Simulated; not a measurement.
# InH3, r2SCAN: a self-consistent calculation at fixed positions

Program: an electronic-structure code (development build), plane waves with its own PAW datasets. The system is an isolated atom, molecule or cluster in a periodic box.

## Input

Lengths are in Å, energies in eV and positions fractional. Keys for the starting density, mixing and convergence are left out.

```yaml
crystal:
  lattice:
    - [10.669855, 0.0, 0.0]
    - [0.0, 10.669855, 0.0]
    - [0.0, 0.0, 10.669855]
  atoms:
    - { symbol: In, position: [0.5, 0.5, 0.5] }
    - { symbol: H, position: [0.653526488, 0.5, 0.5] }
    - { symbol: H, position: [0.423236756, 0.632957839, 0.5] }
    - { symbol: H, position: [0.423236756, 0.367042161, 0.5] }
kpoints:
  mp_grid: { grid: [1, 1, 1], shift: [0.0, 0.0, 0.0] }
magnetization:
  spin_polarized: false
scf:
  occupations: { method: fermi_dirac }
  lower_state_search: "off"
hamiltonian:
  pseudopotentials: { kind: paw }
  xc: r2scan
basis:
  ecutwfc: 500
```

## Result

- Free energy: -5657.6462 eV per cell, -1414.4115 eV per atom (its zero depends on the PAW datasets)
- Energy extrapolated to zero smearing: -5657.6462 eV per cell
- Valence electrons: 16
- k-points at the start of the run: 1
- Spin: not polarised

Electrons near each atom are the smooth valence density's integral over a sphere (radii in Å: In 1.40, H 0.66). The spheres may overlap, only waves up to 11 Å⁻¹ are summed, and the values aren't ionic charges.

| Atom | Electrons |
|---|---|
| In 1 | 11.81 |
| H 2 | 0.69 |
| H 3 | 0.69 |
| H 4 | 0.69 |

Long-wave Fourier components of the smooth valence density, as its integral over the cell times exp(-iG·r), in electrons:

| h k l | d, Å | Re | Im |
|---|---|---|---|
| 0 0 1 | 10.670 | -15.4 | 0.00 |
| 0 1 0 | 10.670 | -14.5 | 0.00 |
| 1 0 0 | 10.670 | -14.5 | -0.12 |
| 0 1 1 | 7.545 | 13.9 | 0.00 |
| 0 1 -1 | 7.545 | 13.9 | 0.00 |
| 1 0 1 | 7.545 | 13.9 | 0.11 |
| 1 0 -1 | 7.545 | 13.9 | 0.11 |
| 1 1 0 | 7.545 | 13.2 | -0.22 |
| 1 -1 0 | 7.545 | 13.2 | -0.22 |
| 1 1 1 | 6.160 | -12.7 | 0.21 |
| 1 1 -1 | 6.160 | -12.7 | 0.21 |
| 1 -1 1 | 6.160 | -12.7 | 0.21 |
| 1 -1 -1 | 6.160 | -12.7 | 0.21 |
| 0 0 2 | 5.335 | 13.6 | 0.00 |

This state isn't known to be the ground state.
